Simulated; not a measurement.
# In8Pt2Yb2, BLYP: a self-consistent calculation at fixed positions

Program: an electronic-structure code (development build), plane waves with its own PAW datasets. The cell is strained, with displaced atoms. It was generated, and needn't be a real material.

## Input

Lengths are in Å, energies in eV and positions fractional. Keys for the starting density, mixing and convergence are left out.

```yaml
crystal:
  lattice:
    - [4.467973, 0.000729, 0.000255]
    - [2.23263, -8.317487, 0.00451]
    - [-0.000432, 0.00398, -7.554825]
  atoms:
    - { symbol: In, position: [0.516255, 0.996877, 0.99331] }
    - { symbol: In, position: [0.460376, 0.997736, 0.520724] }
    - { symbol: Pt, position: [0.798652, 0.448437, 0.750675] }
    - { symbol: Pt, position: [0.225114, 0.546518, 0.269909] }
    - { symbol: In, position: [0.369191, 0.347339, 0.977008] }
    - { symbol: In, position: [0.656914, 0.636107, 0.447236] }
    - { symbol: In, position: [0.711841, 0.63163, 0.040653] }
    - { symbol: In, position: [0.30739, 0.357723, 0.542512] }
    - { symbol: Yb, position: [0.159742, 0.749832, 0.739215] }
    - { symbol: Yb, position: [0.866292, 0.262502, 0.257837] }
    - { symbol: In, position: [0.940675, 0.138791, 0.776249] }
    - { symbol: In, position: [0.105887, 0.86747, 0.260057] }
kpoints:
  mp_grid: { grid: [4, 2, 3], shift: [0.5, 0.5, 0.0] }
magnetization:
  spin_polarized: false
scf:
  occupations: { method: cold, width: 0.0446 }
  lower_state_search: "off"
hamiltonian:
  pseudopotentials: { kind: paw }
  xc: blyp
basis:
  ecutwfc: 420
```

## Result

- Free energy: -97648.8994 eV per cell, -8137.4083 eV per atom (its zero depends on the PAW datasets)
- Energy extrapolated to zero smearing: -97648.8998 eV per cell
- Valence electrons: 188
- k-points at the start of the run: 12
- Spin: not polarised

Electrons near each atom are the smooth valence density's integral over a sphere (radii in Å: In 1.40, Pt 1.40, Yb 1.40). The spheres may overlap, only waves up to 11 Å⁻¹ are summed, and the values aren't ionic charges.

| Atom | Electrons |
|---|---|
| In 1 | 11.52 |
| In 2 | 11.52 |
| Pt 3 | 17.09 |
| Pt 4 | 17.16 |
| In 5 | 11.58 |
| In 6 | 11.66 |
| In 7 | 11.57 |
| In 8 | 11.65 |
| Yb 9 | 22.02 |
| Yb 10 | 22.05 |
| In 11 | 11.60 |
| In 12 | 11.54 |

Long-wave Fourier components of the smooth valence density, as its integral over the cell times exp(-iG·r), in electrons:

| h k l | d, Å | Re | Im |
|---|---|---|---|
| 0 1 0 | 8.318 | -24.5 | -1.63 |
| 0 0 1 | 7.555 | -2.78 | -0.01 |
| 0 1 -1 | 5.595 | 10.8 | -8.03 |
| 0 1 1 | 5.590 | -5.52 | 1.17 |
| 1 0 0 | 4.315 | 9.63 | -4.93 |
| 1 1 0 | 4.315 | 16.0 | -8.10 |
| 0 2 0 | 4.159 | -6.47 | 3.78 |
| 0 0 2 | 3.777 | -30.8 | 4.24 |
| 1 0 1 | 3.747 | 2.10 | 8.63 |
| 1 1 -1 | 3.747 | -2.13 | 3.48 |
| 1 0 -1 | 3.747 | -4.58 | 9.39 |
| 1 1 1 | 3.746 | -0.87 | 2.06 |
| 0 2 -1 | 3.645 | 3.01 | -1.36 |
| 0 2 1 | 3.642 | -2.96 | -1.53 |

This state isn't known to be the ground state.
